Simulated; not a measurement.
# Ba2Cd2Sb2F2, a composed functional: a self-consistent calculation at fixed positions

Program: an electronic-structure code (development build), plane waves with its own PAW datasets. The cell is strained, with displaced atoms. It was generated, and needn't be a real material.

## Input

Lengths are in Å, energies in eV and positions fractional. Keys for the starting density, mixing and convergence are left out.

```yaml
crystal:
  lattice:
    - [4.583969, 0.054691, -0.010642]
    - [0.054691, 4.49273, 0.02901]
    - [-0.022636, 0.061704, 9.473258]
  atoms:
    - { symbol: Ba, position: [0.202268, 0.224707, 0.373521] }
    - { symbol: Ba, position: [0.798146, 0.736842, 0.637222] }
    - { symbol: Cd, position: [0.244424, 0.80018, 0.018895] }
    - { symbol: Cd, position: [0.770744, 0.204786, 0.008735] }
    - { symbol: Sb, position: [0.20214, 0.292085, 0.833208] }
    - { symbol: Sb, position: [0.758462, 0.752831, 0.16673] }
    - { symbol: F, position: [0.285124, 0.77038, 0.485029] }
    - { symbol: F, position: [0.753359, 0.322235, 0.526176] }
kpoints:
  mp_grid: { grid: [4, 4, 2], shift: [0.5, 0.5, 0.0] }
magnetization:
  spin_polarized: false
scf:
  occupations: { method: fermi_dirac }
  lower_state_search: "off"
hamiltonian:
  pseudopotentials: { kind: paw }
  xc: { exchange: pbe, correlation: lyp }
basis:
  ecutwfc: 420
```

## Result

- Free energy: -42977.6793 eV per cell, -5372.2099 eV per atom (its zero depends on the PAW datasets)
- Energy extrapolated to zero smearing: -42977.6792 eV per cell
- Valence electrons: 104
- k-points at the start of the run: 16
- Spin: not polarised

Electrons near each atom are the smooth valence density's integral over a sphere (radii in Å: Ba 1.40, Cd 1.40, Sb 1.40, F 0.96). The spheres may overlap, only waves up to 11 Å⁻¹ are summed, and the values aren't ionic charges.

| Atom | Electrons |
|---|---|
| Ba 1 | 7.41 |
| Ba 2 | 7.48 |
| Cd 3 | 18.94 |
| Cd 4 | 19.00 |
| Sb 5 | 13.33 |
| Sb 6 | 13.42 |
| F 7 | 6.74 |
| F 8 | 6.76 |

Long-wave Fourier components of the smooth valence density, as its integral over the cell times exp(-iG·r), in electrons:

| h k l | d, Å | Re | Im |
|---|---|---|---|
| 0 0 1 | 9.473 | 26.7 | -2.38 |
| 0 0 2 | 4.736 | 32.2 | -6.55 |
| 1 0 0 | 4.583 | 9.14 | 0.53 |
| 0 1 0 | 4.492 | 5.33 | 0.93 |
| 1 0 -1 | 4.133 | -5.14 | -2.08 |
| 1 0 1 | 4.117 | 12.4 | 2.76 |
| 0 1 1 | 4.079 | 23.2 | -5.44 |
| 0 1 -1 | 4.038 | -4.08 | 4.47 |
| 1 0 -2 | 3.302 | -25.9 | -2.05 |
| 1 0 2 | 3.285 | 24.2 | 0.79 |
| 0 1 2 | 3.280 | 30.9 | -2.31 |
| 1 1 0 | 3.247 | 11.7 | -6.88 |
| 0 1 -2 | 3.238 | -15.1 | 1.51 |
| 1 -1 0 | 3.170 | -12.2 | 2.78 |

This state isn't known to be the ground state.
